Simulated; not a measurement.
# S8Y4K2Cu2, a composed functional: a self-consistent calculation at fixed positions

Program: an electronic-structure code (development build), plane waves with its own PAW datasets. The cell is disordered. It was generated, and needn't be a real material.

## Input

Lengths are in Å, energies in eV and positions fractional. Keys for the starting density, mixing and convergence are left out.

```yaml
crystal:
  lattice:
    - [8.314602, 0.068427, 0.859367]
    - [0.883233, 8.005069, 0.51026]
    - [-0.693354, -0.730615, 6.060138]
  atoms:
    - { symbol: S, position: [0.837151, 0.339999, 0.941292] }
    - { symbol: S, position: [0.270576, 0.192506, 0.32749] }
    - { symbol: S, position: [0.107719, 0.54952, 0.320147] }
    - { symbol: S, position: [0.196496, 0.995665, 0.591587] }
    - { symbol: "Y", position: [0.682869, 0.059935, 0.101125] }
    - { symbol: "Y", position: [0.871958, 0.338187, 0.46127] }
    - { symbol: "Y", position: [0.547126, 0.871766, 0.549663] }
    - { symbol: "Y", position: [0.379029, 0.262081, 0.781118] }
    - { symbol: S, position: [0.246768, 0.695239, 0.603204] }
    - { symbol: S, position: [0.851448, 0.753646, 0.812045] }
    - { symbol: K, position: [0.318301, 0.868377, 0.040591] }
    - { symbol: K, position: [0.472799, 0.477888, 0.285929] }
    - { symbol: S, position: [0.843332, 0.025584, 0.669951] }
    - { symbol: S, position: [0.010541, 0.9997, 0.287614] }
    - { symbol: Cu, position: [0.105808, 0.553527, 0.901013] }
    - { symbol: Cu, position: [0.600075, 0.549804, 0.812039] }
kpoints:
  mp_grid: { grid: [2, 3, 3], shift: [0.0, 0.0, 0.5] }
magnetization:
  spin_polarized: false
scf:
  occupations: { method: fermi_dirac }
  lower_state_search: "off"
hamiltonian:
  pseudopotentials: { kind: paw }
  xc:
    exchange: { pbe: { weight: 1.0, kappa: 0.711, mu: 0.2003 } }
    correlation: pbe
basis:
  ecutwfc: 420
```

## Result

- Free energy: -38820.5274 eV per cell, -2426.2830 eV per atom (its zero depends on the PAW datasets)
- Energy extrapolated to zero smearing: -38820.3128 eV per cell
- Valence electrons: 148
- k-points at the start of the run: 10
- Spin: not polarised

Electrons near each atom are the smooth valence density's integral over a sphere (radii in Å: S 1.32, Y 1.40, K 1.40, Cu 1.40). The spheres may overlap, only waves up to 11 Å⁻¹ are summed, and the values aren't ionic charges.

| Atom | Electrons |
|---|---|
| S 1 | 5.14 |
| S 2 | 5.15 |
| S 3 | 5.15 |
| S 4 | 5.25 |
| Y 5 | 8.76 |
| Y 6 | 8.67 |
| Y 7 | 8.78 |
| Y 8 | 8.72 |
| S 9 | 5.18 |
| S 10 | 5.11 |
| K 11 | 7.90 |
| K 12 | 7.93 |
| S 13 | 5.17 |
| S 14 | 5.20 |
| Cu 15 | 18.16 |
| Cu 16 | 18.19 |

Long-wave Fourier components of the smooth valence density, as the integral over the cell of the density times exp(-iG·r), in electrons:

| h k l | d, Å | Re | Im |
|---|---|---|---|
| 1 0 0 | 8.295 | -5.38 | -3.44 |
| 0 1 0 | 7.990 | -18.9 | 3.93 |
| 1 1 0 | 6.145 | 4.92 | 0.91 |
| 0 0 1 | 6.129 | 9.18 | 24.1 |
| 1 -1 0 | 5.431 | -8.72 | 5.28 |
| 0 1 -1 | 5.029 | -2.90 | 23.9 |
| 1 0 -1 | 4.938 | 6.62 | 5.90 |
| 1 0 1 | 4.921 | -4.28 | -5.81 |
| 0 1 1 | 4.713 | -27.3 | -12.9 |
| 1 1 -1 | 4.462 | -5.16 | 19.0 |
| 1 1 1 | 4.226 | 0.16 | 9.16 |
| 1 -1 1 | 4.155 | -2.77 | 3.01 |
| 2 0 0 | 4.148 | 1.73 | -14.6 |
| 0 2 0 | 3.995 | 29.4 | -7.01 |

This state isn't known to be the ground state.
